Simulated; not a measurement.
# O2Cl2Ti2, PBE0: a self-consistent calculation at fixed positions

Program: an electronic-structure code (development build), plane waves with its own PAW datasets. The cell matches entry 1534961 of the Crystallography Open Database, at 1.045 times its volume per atom.

## Input

Lengths are in Å, energies in eV and positions fractional. Keys for the starting density, mixing and convergence are left out.

```yaml
crystal:
  lattice:
    - [3.84172734, 0.0, 0.0]
    - [0.0, 3.41047163, 0.0]
    - [0.0, 0.0, 8.16341691]
  atoms:
    - { symbol: O, position: [0.75, 0.75, 0.9446], spin: 0.0 }
    - { symbol: O, position: [0.25, 0.25, 0.0554], spin: 0.0 }
    - { symbol: Cl, position: [0.25, 0.25, 0.66804], spin: 0.0 }
    - { symbol: Cl, position: [0.75, 0.75, 0.33196], spin: 0.0 }
    - { symbol: Ti, position: [0.25, 0.75, 0.88068], spin: 1.0 }
    - { symbol: Ti, position: [0.75, 0.25, 0.11932], spin: 1.0 }
kpoints:
  mp_grid: { grid: [5, 5, 3], shift: [0, 0, 0] }
magnetization:
  spin_polarized: true
scf:
  occupations: { method: cold, width: 0.1676 }
hamiltonian:
  pseudopotentials: { kind: paw }
  xc: pbe0
basis:
  ecutwfc: 420
```

## Result

- Free energy: -8304.1851 eV per cell, -1384.0308 eV per atom (its zero depends on the PAW datasets)
- Energy extrapolated to zero smearing: -8304.1851 eV per cell
- Valence electrons: 50
- k-points at the start of the run: 18
- Spin: collinear
- Total spin moment of the cell: about 2.0 μB

Electrons near each atom are the smooth valence density's integral over a sphere (radii in Å: O 0.95, Cl 1.28, Ti 1.40). The spheres may overlap, only waves up to 11 Å⁻¹ are summed, and the values aren't ionic charges. The spin moments are the program's own, from other spheres that don't overlap.

| Atom | Electrons | Spin moment, μB |
|---|---|---|
| O 1 | 5.79 | -0.01 |
| O 2 | 5.79 | -0.01 |
| Cl 3 | 6.28 | 0.00 |
| Cl 4 | 6.28 | 0.00 |
| Ti 5 | 11.09 | 0.71 |
| Ti 6 | 11.09 | 0.71 |

Long-wave Fourier components of the smooth valence density, as its integral over the cell times exp(-iG·r), in electrons:

| h k l | d, Å | Re | Im |
|---|---|---|---|
| 0 0 1 | 8.163 | 20.5 | 0.00 |
| 0 0 2 | 4.082 | 4.22 | 0.00 |
| 1 0 1 | 3.476 | 14.9 | 0.00 |
| 1 0 -1 | 3.476 | -14.9 | 0.00 |
| 0 1 1 | 3.147 | -6.64 | 0.00 |
| 0 1 -1 | 3.147 | 6.64 | 0.00 |
| 1 0 2 | 2.797 | 2.75 | 0.00 |
| 1 0 -2 | 2.797 | -2.75 | 0.00 |
| 0 0 3 | 2.721 | 2.03 | 0.00 |
| 0 1 2 | 2.617 | -22.8 | 0.00 |
| 0 1 -2 | 2.617 | 22.8 | 0.00 |
| 1 1 0 | 2.550 | -0.76 | 0.00 |
| 1 -1 0 | 2.550 | 0.76 | 0.00 |
| 1 1 1 | 2.434 | 3.91 | 0.00 |

This state isn't known to be the ground state. A hybrid can settle in a wrong state on a partly filled d or f shell, so these values are doubtful.
